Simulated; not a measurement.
# CaCu2Sb2, a composed functional: a self-consistent calculation at fixed positions

Program: an electronic-structure code (development build), plane waves with its own PAW datasets. The cell is a known structure type with other elements put in, at an estimated volume. It was generated, and needn't be a real material.

## Input

Lengths are in Å, energies in eV and positions fractional. Keys for the starting density, mixing and convergence are left out.

```yaml
crystal:
  lattice:
    - [4.530012, 0.0, 0.0]
    - [-2.265006, 3.923107, 0.0]
    - [0.0, 0.0, 7.36856]
  atoms:
    - { symbol: Ca, position: [0.0, 0.0, 0.0] }
    - { symbol: Cu, position: [0.3333, 0.6667, 0.6315], spin: 1.0 }
    - { symbol: Cu, position: [0.6667, 0.3333, 0.3685], spin: 1.0 }
    - { symbol: Sb, position: [0.3333, 0.6667, 0.246] }
    - { symbol: Sb, position: [0.6667, 0.3333, 0.754] }
kpoints:
  mp_grid: { grid: [5, 5, 3], shift: [0, 0, 0] }
magnetization:
  spin_polarized: true
scf:
  occupations: { method: fermi_dirac }
hamiltonian:
  pseudopotentials: { kind: paw }
  xc: { exchange: pbesol, correlation: pbesol, exx: { coeff: 0.357 } }
basis:
  ecutwfc: 420
```

## Result

- Free energy: -27897.7208 eV per cell, -5579.5442 eV per atom (its zero depends on the PAW datasets)
- Energy extrapolated to zero smearing: -27897.7126 eV per cell
- Valence electrons: 78
- k-points at the start of the run: 24
- Spin: collinear, with every site's spin moment under 0.01 μB

Electrons near each atom are the smooth valence density's integral over a sphere (radii in Å: Ca 1.40, Cu 1.40, Sb 1.40). The spheres may overlap, only waves up to 11 Å⁻¹ are summed, and the values aren't ionic charges.

| Atom | Electrons |
|---|---|
| Ca 1 | 8.40 |
| Cu 2 | 18.24 |
| Cu 3 | 18.24 |
| Sb 4 | 13.09 |
| Sb 5 | 13.09 |

Long-wave Fourier components of the smooth valence density, as its integral over the cell times exp(-iG·r), in electrons:

| h k l | d, Å | Re | Im |
|---|---|---|---|
| 0 0 1 | 7.369 | -15.1 | 0.00 |
| 0 1 0 | 3.923 | -20.1 | 0.00 |
| 1 0 0 | 3.923 | -20.1 | 0.00 |
| 1 -1 0 | 3.923 | -20.1 | 0.00 |
| 0 0 2 | 3.684 | -16.8 | 0.00 |
| 0 1 1 | 3.463 | 13.7 | 0.00 |
| 0 1 -1 | 3.463 | 18.9 | 0.00 |
| 1 0 1 | 3.463 | 18.9 | 0.00 |
| 1 0 -1 | 3.463 | 13.7 | 0.00 |
| 1 -1 1 | 3.463 | 13.7 | 0.00 |
| 1 -1 -1 | 3.463 | 19.0 | 0.00 |
| 0 1 2 | 2.686 | 38.9 | 0.00 |
| 0 1 -2 | 2.686 | -10.4 | 0.00 |
| 1 0 2 | 2.686 | -10.4 | 0.00 |

This state isn't known to be the ground state.
